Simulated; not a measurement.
# Cr2Sn4, a composed functional: a self-consistent calculation at fixed positions

Program: an electronic-structure code (development build), plane waves with its own PAW datasets. The cell is a known structure type with other elements put in, at an estimated volume. It was generated, and needn't be a real material.

## Input

Lengths are in Å, energies in eV and positions fractional. Keys for the starting density, mixing and convergence are left out.

```yaml
crystal:
  lattice:
    - [5.788395, 0.0, 0.0]
    - [0.0, 6.601123, 0.0]
    - [0.0, 0.0, 3.141723]
  atoms:
    - { symbol: Cr, position: [0.0, 0.0, 0.0] }
    - { symbol: Cr, position: [0.5, 0.5, 0.5] }
    - { symbol: Sn, position: [0.1764, 0.3638, 0.0] }
    - { symbol: Sn, position: [0.8236, 0.6362, 0.0] }
    - { symbol: Sn, position: [0.6764, 0.1362, 0.5] }
    - { symbol: Sn, position: [0.3236, 0.8638, 0.5] }
kpoints:
  mp_grid: { grid: [2, 2, 4], shift: [0, 0, 0] }
magnetization:
  spin_polarized: false
scf:
  occupations: { method: fermi_dirac }
hamiltonian:
  pseudopotentials: { kind: paw }
  xc:
    exchange: hjs_pbesol
    correlation: pbesol
    exx: { coeff: 0.185, omega: 0.182 }
basis:
  ecutwfc: 420
```

## Result

The hybrid ran on the mesh above. Its free energy and density were then corrected to a 3×3×6 mesh, by adding the change that a PBEsol run showed between the two meshes.

- Free energy: -30573.9022 eV per cell, -5095.6504 eV per atom (its zero depends on the PAW datasets)
- Valence electrons: 84
- k-points at the start of the run: 12
- Spin: not polarised

Electrons near each atom are the smooth valence density's integral over a sphere (radii in Å: Cr 1.40, Sn 1.40). The spheres may overlap, only waves up to 11 Å⁻¹ are summed, and the values aren't ionic charges.

| Atom | Electrons |
|---|---|
| Cr 1 | 13.56 |
| Cr 2 | 13.56 |
| Sn 3 | 12.44 |
| Sn 4 | 12.44 |
| Sn 5 | 12.44 |
| Sn 6 | 12.44 |

Long-wave Fourier components of the smooth valence density, as its integral over the cell times exp(-iG·r), in electrons:

| h k l | d, Å | Re | Im |
|---|---|---|---|
| 1 1 0 | 4.352 | 10.6 | 0.00 |
| 1 -1 0 | 4.352 | 10.6 | 0.00 |
| 0 2 0 | 3.301 | 15.0 | 0.00 |
| 2 0 0 | 2.894 | -0.76 | 0.00 |
| 1 2 0 | 2.867 | 27.7 | 0.00 |
| 1 -2 0 | 2.867 | -27.7 | 0.00 |
| 0 1 1 | 2.837 | -2.23 | 0.00 |
| 0 1 -1 | 2.837 | -2.23 | 0.00 |
| 1 0 1 | 2.761 | 31.2 | 0.00 |
| 1 0 -1 | 2.761 | 31.2 | 0.00 |
| 2 1 0 | 2.651 | -17.4 | 0.00 |
| 2 -1 0 | 2.651 | 17.4 | 0.00 |
| 1 1 1 | 2.547 | -18.7 | 0.00 |
| 1 1 -1 | 2.547 | -18.7 | 0.00 |

This state isn't known to be the ground state.
